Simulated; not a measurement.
# Tb2Ni2H6, PBE: a self-consistent calculation at fixed positions

Program: an electronic-structure code (development build), plane waves with its own PAW datasets. The cell is a known structure type with other elements put in, at an estimated volume. It was generated, and needn't be a real material.

## Input

Lengths are in Å, energies in eV and positions fractional. Keys for the starting density, mixing and convergence are left out.

```yaml
crystal:
  lattice:
    - [3.45925586, 0.0, 0.0]
    - [1.72962793, -9.25425112, 0.0]
    - [0.0, 0.0, -3.47348038]
  atoms:
    - { symbol: Tb, position: [0.33122, 0.33756, 0.5], spin: 6.0 }
    - { symbol: Tb, position: [0.66878, 0.66244, 0.5], spin: -6.0 }
    - { symbol: Ni, position: [0.11061, 0.77878, 0.0], spin: 2.0 }
    - { symbol: Ni, position: [0.88939, 0.22122, 0.0], spin: -2.0 }
    - { symbol: H, position: [0.05585, 0.8883, 0.5], spin: 0.0 }
    - { symbol: H, position: [0.94415, 0.1117, 0.5], spin: 0.0 }
    - { symbol: H, position: [0.21787, 0.56426, 0.0], spin: 0.0 }
    - { symbol: H, position: [0.78213, 0.43574, 0.0], spin: 0.0 }
    - { symbol: H, position: [0.44397, 0.11206, 0.0], spin: 0.0 }
    - { symbol: H, position: [0.55603, 0.88794, 0.0], spin: 0.0 }
kpoints:
  mp_grid: { grid: [5, 2, 5], shift: [0.5, 0.0, 0.5] }
magnetization:
  spin_polarized: true
scf:
  occupations: { method: fermi_dirac }
hamiltonian:
  pseudopotentials: { kind: paw }
  xc: pbe
basis:
  ecutwfc: 420
```

## Result

- Free energy: -31660.9158 eV per cell, -3166.0916 eV per atom (its zero depends on the PAW datasets)
- Energy extrapolated to zero smearing: -31660.7206 eV per cell
- Valence electrons: 80
- k-points at the start of the run: 18
- Spin: collinear
- Total spin moment of the cell: about 0.0 μB

Electrons near each atom are the smooth valence density's integral over a sphere (radii in Å: Tb 1.40, Ni 1.38, H 0.66). The spheres may overlap, only waves up to 11 Å⁻¹ are summed, and the values aren't ionic charges. The spin moments are the program's own, from other spheres that don't overlap.

| Atom | Electrons | Spin moment, μB |
|---|---|---|
| Tb 1 | 16.93 | 5.74 |
| Tb 2 | 16.93 | -5.75 |
| Ni 3 | 17.70 | -0.07 |
| Ni 4 | 17.70 | 0.07 |
| H 5 | 0.54 | 0.01 |
| H 6 | 0.54 | -0.01 |
| H 7 | 0.59 | 0.01 |
| H 8 | 0.59 | -0.01 |
| H 9 | 0.54 | -0.01 |
| H 10 | 0.54 | 0.01 |

Long-wave Fourier components of the smooth valence density, as its integral over the cell times exp(-iG·r), in electrons:

| h k l | d, Å | Re | Im |
|---|---|---|---|
| 0 1 0 | 9.254 | -11.1 | 0.00 |
| 0 2 0 | 4.627 | -41.5 | 0.00 |
| 0 0 1 | 3.474 | 4.95 | 0.00 |
| 1 0 0 | 3.400 | 10.1 | 0.00 |
| 1 1 0 | 3.400 | 10.1 | 0.00 |
| 0 1 1 | 3.252 | 16.5 | 0.00 |
| 0 1 -1 | 3.252 | 16.5 | 0.00 |
| 0 3 0 | 3.085 | 7.64 | 0.00 |
| 1 2 0 | 3.017 | 8.84 | 0.00 |
| 1 -1 0 | 3.017 | 8.84 | 0.00 |
| 0 2 1 | 2.778 | -13.9 | 0.00 |
| 0 2 -1 | 2.778 | -13.9 | 0.00 |
| 1 3 0 | 2.527 | -33.5 | 0.00 |
| 1 -2 0 | 2.527 | -33.5 | 0.00 |

This state isn't known to be the ground state. An open f shell has many self-consistent states, and a run often ends in a higher one.
